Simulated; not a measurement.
# Cu4S4Sn4, r2SCAN: a self-consistent calculation at fixed positions

Program: an electronic-structure code (development build), plane waves with its own PAW datasets. The system is an isolated atom, molecule or cluster in a periodic box.

## Input

Lengths are in Å, energies in eV and positions fractional. Keys for the starting density, mixing and convergence are left out.

```yaml
crystal:
  lattice:
    - [15.531373, 0.0, 0.0]
    - [0.0, 15.531373, 0.0]
    - [0.0, 0.0, 15.531373]
  atoms:
    - { symbol: Cu, position: [0.5, 0.5, 0.5], spin: 0.16 }
    - { symbol: S, position: [0.586343524, 0.593389041, 0.420787976] }
    - { symbol: S, position: [0.406610959, 0.586343524, 0.579212024] }
    - { symbol: S, position: [0.593389041, 0.413656476, 0.579212024] }
    - { symbol: Cu, position: [0.679732565, 0.320267435, 0.5], spin: 0.16 }
    - { symbol: S, position: [0.413656476, 0.406610959, 0.420787976] }
    - { symbol: Sn, position: [0.5, 0.679732565, 0.325092687] }
    - { symbol: Sn, position: [0.320267435, 0.5, 0.674907313] }
    - { symbol: Cu, position: [0.320267435, 0.679732565, 0.5], spin: 0.16 }
    - { symbol: Sn, position: [0.679732565, 0.5, 0.674907313] }
    - { symbol: Sn, position: [0.5, 0.320267435, 0.325092687] }
    - { symbol: Cu, position: [0.320267435, 0.320267435, 0.5], spin: 0.16 }
kpoints:
  mp_grid: { grid: [1, 1, 1], shift: [0.0, 0.0, 0.0] }
magnetization:
  spin_polarized: true
scf:
  occupations: { method: fermi_dirac }
  lower_state_search: "off"
hamiltonian:
  pseudopotentials: { kind: paw }
  xc: r2scan
basis:
  ecutwfc: 500
```

## Result

- Free energy: -54291.0499 eV per cell, -4524.2542 eV per atom (its zero depends on the PAW datasets)
- Valence electrons: 156
- Spin: collinear
- Total spin moment of the cell: about 2.2 μB

Electrons near each atom are the smooth valence density's integral over a sphere (radii in Å: Cu 1.40, S 1.32, Sn 1.40). The spheres may overlap, only waves up to 11 Å⁻¹ are summed, and the values aren't ionic charges. The spin moments are the program's own, from other spheres that don't overlap.

| Atom | Electrons | Spin moment, μB |
|---|---|---|
| Cu 1 | 18.60 | -0.02 |
| S 2 | 5.23 | 0.01 |
| S 3 | 5.32 | 0.00 |
| S 4 | 5.32 | 0.06 |
| Cu 5 | 18.07 | 0.08 |
| S 6 | 5.33 | 0.03 |
| Sn 7 | 12.03 | 0.04 |
| Sn 8 | 12.05 | 0.11 |
| Cu 9 | 18.06 | 0.06 |
| Sn 10 | 12.07 | -0.11 |
| Sn 11 | 12.05 | 0.10 |
| Cu 12 | 18.06 | 0.07 |

Long-wave Fourier components of the smooth valence density, as its integral over the cell times exp(-iG·r), in electrons:

| h k l | d, Å | Re | Im |
|---|---|---|---|
| 0 0 1 | 15.531 | -120 | 0.00 |
| 0 1 0 | 15.531 | -102 | -17.0 |
| 1 0 0 | 15.531 | -101 | -16.9 |
| 0 1 1 | 10.982 | 76.5 | 3.18 |
| 0 1 -1 | 10.982 | 76.6 | 30.3 |
| 1 0 1 | 10.982 | 76.6 | 30.2 |
| 1 0 -1 | 10.982 | 76.5 | 3.14 |
| 1 1 0 | 10.982 | 82.7 | 14.3 |
| 1 -1 0 | 10.982 | 52.5 | -0.03 |
| 1 1 1 | 8.967 | -67.3 | -11.2 |
| 1 1 -1 | 8.967 | -67.4 | -17.1 |
| 1 -1 1 | 8.967 | -37.5 | -3.00 |
| 1 -1 -1 | 8.967 | -37.3 | 2.99 |
| 0 0 2 | 7.766 | 54.6 | 0.04 |

This state isn't known to be the ground state.
